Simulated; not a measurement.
# Ge8O15, r2SCAN: a self-consistent calculation at fixed positions

Program: an electronic-structure code (development build), plane waves with its own PAW datasets. The cell is a crystal's, with a point defect. It was generated, and needn't be a real material.

## Input

Lengths are in Å, energies in eV and positions fractional. Keys for the starting density, mixing and convergence are left out.

```yaml
crystal:
  lattice:
    - [4.37270546, 4.37270546, 0.0]
    - [-4.37270546, 4.37270546, 0.0]
    - [0.0, 0.0, 5.77197121]
  atoms:
    - { symbol: Ge, position: [0.0, 0.000968156, 0.001234893], spin: 0.333 }
    - { symbol: Ge, position: [0.0, 0.000968156, 0.498765107], spin: 0.333 }
    - { symbol: Ge, position: [0.5, 0.5, 0.0] }
    - { symbol: Ge, position: [0.5, 0.5, 0.5] }
    - { symbol: Ge, position: [0.5, 0.0, 0.25] }
    - { symbol: Ge, position: [0.5, 0.0, 0.75] }
    - { symbol: Ge, position: [0.0, 0.5, 0.25] }
    - { symbol: Ge, position: [0.0, 0.498494719, 0.75], spin: 0.333 }
    - { symbol: O, position: [0.304, 0.0, 0.0] }
    - { symbol: O, position: [0.304, 0.0, 0.5] }
    - { symbol: O, position: [0.804, 0.5, 0.0] }
    - { symbol: O, position: [0.804, 0.5, 0.5] }
    - { symbol: O, position: [0.696, 0.0, 0.0] }
    - { symbol: O, position: [0.696, 0.0, 0.5] }
    - { symbol: O, position: [0.196, 0.5, 0.0] }
    - { symbol: O, position: [0.196, 0.5, 0.5] }
    - { symbol: O, position: [0.5, 0.696, 0.25] }
    - { symbol: O, position: [0.5, 0.696, 0.75] }
    - { symbol: O, position: [0.0, 0.196, 0.25] }
    - { symbol: O, position: [0.0, 0.196, 0.75] }
    - { symbol: O, position: [0.5, 0.304, 0.25] }
    - { symbol: O, position: [0.5, 0.304, 0.75] }
    - { symbol: O, position: [0.0, 0.804, 0.25] }
kpoints:
  mp_grid: { grid: [3, 3, 3], shift: [0.5, 0.5, 0.5] }
magnetization:
  spin_polarized: true
scf:
  occupations: { method: gaussian, width: 0.0292 }
hamiltonian:
  pseudopotentials: { kind: paw }
  xc: r2scan
basis:
  ecutwfc: 500
total_charge: 1
```

## Result

- Free energy: -42962.5734 eV per cell, -1867.9380 eV per atom (its zero depends on the PAW datasets)
- Energy extrapolated to zero smearing: -42962.5734 eV per cell
- Valence electrons: 201
- k-points at the start of the run: 8
- Spin: collinear

Electrons near each atom are the smooth valence density's integral over a sphere (radii in Å: Ge 1.40, O 0.95). The spheres may overlap, only waves up to 11 Å⁻¹ are summed, and the values aren't ionic charges. The spin moments are the program's own, from other spheres that don't overlap.

| Atom | Electrons | Spin moment, μB |
|---|---|---|
| Ge 1 | 14.10 | 0.03 |
| Ge 2 | 14.10 | 0.03 |
| Ge 3 | 14.47 | 0.00 |
| Ge 4 | 14.47 | 0.00 |
| Ge 5 | 14.45 | 0.01 |
| Ge 6 | 14.47 | 0.00 |
| Ge 7 | 14.47 | 0.00 |
| Ge 8 | 14.08 | 0.02 |
| O 9 | 5.85 | 0.04 |
| O 10 | 5.85 | 0.04 |
| O 11 | 5.84 | 0.04 |
| O 12 | 5.84 | 0.04 |
| O 13 | 5.85 | 0.04 |
| O 14 | 5.85 | 0.04 |
| O 15 | 5.84 | 0.04 |
| O 16 | 5.84 | 0.04 |
| O 17 | 5.86 | 0.00 |
| O 18 | 5.86 | 0.00 |
| O 19 | 5.87 | 0.00 |
| O 20 | 5.83 | 0.07 |
| O 21 | 5.85 | 0.02 |
| O 22 | 5.86 | 0.00 |
| O 23 | 5.84 | 0.03 |

Long-wave Fourier components of the smooth valence density, as its integral over the cell times exp(-iG·r), in electrons:

| h k l | d, Å | Re | Im |
|---|---|---|---|
| 0 1 0 | 6.184 | -1.88 | -5.61 |
| 1 0 0 | 6.184 | -5.72 | 0.00 |
| 0 0 1 | 5.772 | 0.00 | -5.81 |
| 1 1 0 | 4.373 | -1.72 | -5.25 |
| 1 -1 0 | 4.373 | -1.72 | 5.25 |
| 0 1 1 | 4.220 | 5.07 | -1.92 |
| 0 1 -1 | 4.220 | -5.07 | 1.92 |
| 1 0 1 | 4.220 | 0.00 | -5.46 |
| 1 0 -1 | 4.220 | 0.00 | 5.46 |
| 1 1 1 | 3.485 | 4.67 | -1.78 |
| 1 1 -1 | 3.485 | -4.67 | 1.78 |
| 1 -1 1 | 3.485 | -4.67 | -1.78 |
| 1 -1 -1 | 3.485 | 4.67 | 1.78 |
| 0 2 0 | 3.092 | 88.0 | -2.98 |

This state isn't known to be the ground state.
